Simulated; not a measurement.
# Yb2Pt6, PBE +U: a self-consistent calculation at fixed positions

Program: an electronic-structure code (development build), plane waves with its own PAW datasets. The cell matches entry 1522642 of the Crystallography Open Database, at 1.011 times its volume per atom.

## Input

Lengths are in Å, energies in eV and positions fractional. Keys for the starting density, mixing and convergence are left out.

```yaml
crystal:
  lattice:
    - [8.19236931, 0.0, 0.0]
    - [0.0, 4.09618465, 0.0]
    - [0.0, 0.0, 4.09618465]
  atoms:
    - { symbol: Yb, position: [0.0, 0.0, 0.0], spin: 1.0 }
    - { symbol: Yb, position: [0.5, 0.0, 0.0], spin: 1.0 }
    - { symbol: Pt, position: [0.0, 0.5, 0.5], spin: 0.0 }
    - { symbol: Pt, position: [0.5, 0.5, 0.5], spin: 0.0 }
    - { symbol: Pt, position: [0.25, 0.0, 0.5], spin: 0.0 }
    - { symbol: Pt, position: [0.75, 0.0, 0.5], spin: 0.0 }
    - { symbol: Pt, position: [0.25, 0.5, 0.0], spin: 0.0 }
    - { symbol: Pt, position: [0.75, 0.5, 0.0], spin: 0.0 }
kpoints:
  mp_grid: { grid: [3, 5, 5], shift: [0.5, 0.5, 0.5] }
magnetization:
  spin_polarized: true
scf:
  occupations: { method: fermi_dirac, width: 0.0597 }
hamiltonian:
  pseudopotentials: { kind: paw }
  xc: pbe
  hubbard:
    projectors: all-electron-ortho-atomic
    sites: [{ species: Yb, l: f, u_eff: 7.01 }]
basis:
  ecutwfc: 420
```

## Result

- Free energy: -102732.4939 eV per cell, -12841.5617 eV per atom (its zero depends on the PAW datasets)
- Energy extrapolated to zero smearing: -102732.4539 eV per cell
- Valence electrons: 156
- k-points at the start of the run: 38 (the crystal's symmetry wasn't imposed)
- Spin: collinear
- Total spin moment of the cell: about 2.1 μB

Electrons near each atom are the smooth valence density's integral over a sphere (radii in Å: Yb 1.40, Pt 1.40). The spheres may overlap, only waves up to 11 Å⁻¹ are summed, and the values aren't ionic charges. The spin moments are the program's own, from other spheres that don't overlap.

| Atom | Electrons | Spin moment, μB |
|---|---|---|
| Yb 1 | 22.14 | 0.99 |
| Yb 2 | 22.14 | 0.99 |
| Pt 3 | 16.99 | 0.01 |
| Pt 4 | 16.99 | 0.01 |
| Pt 5 | 16.99 | 0.00 |
| Pt 6 | 16.99 | 0.00 |
| Pt 7 | 16.99 | 0.01 |
| Pt 8 | 16.99 | 0.01 |

Long-wave Fourier components of the smooth valence density, as its integral over the cell times exp(-iG·r), in electrons:

| h k l | d, Å | Re | Im |
|---|---|---|---|
| 2 0 0 | 4.096 | 10.9 | 0.00 |
| 0 0 1 | 4.096 | 10.9 | 0.00 |
| 0 1 0 | 4.096 | 10.9 | 0.00 |
| 2 0 1 | 2.896 | 10.8 | 0.00 |
| 2 0 -1 | 2.896 | 10.8 | 0.00 |
| 2 1 0 | 2.896 | 10.8 | 0.00 |
| 2 -1 0 | 2.896 | 10.8 | 0.00 |
| 0 1 1 | 2.896 | 10.8 | 0.00 |
| 0 1 -1 | 2.896 | 10.8 | 0.00 |
| 2 1 1 | 2.365 | 76.8 | 0.00 |
| 2 1 -1 | 2.365 | 76.8 | 0.00 |
| 2 -1 1 | 2.365 | 76.8 | 0.00 |
| 2 -1 -1 | 2.365 | 76.8 | 0.00 |
| 4 0 0 | 2.048 | 63.7 | 0.00 |

This state isn't known to be the ground state.
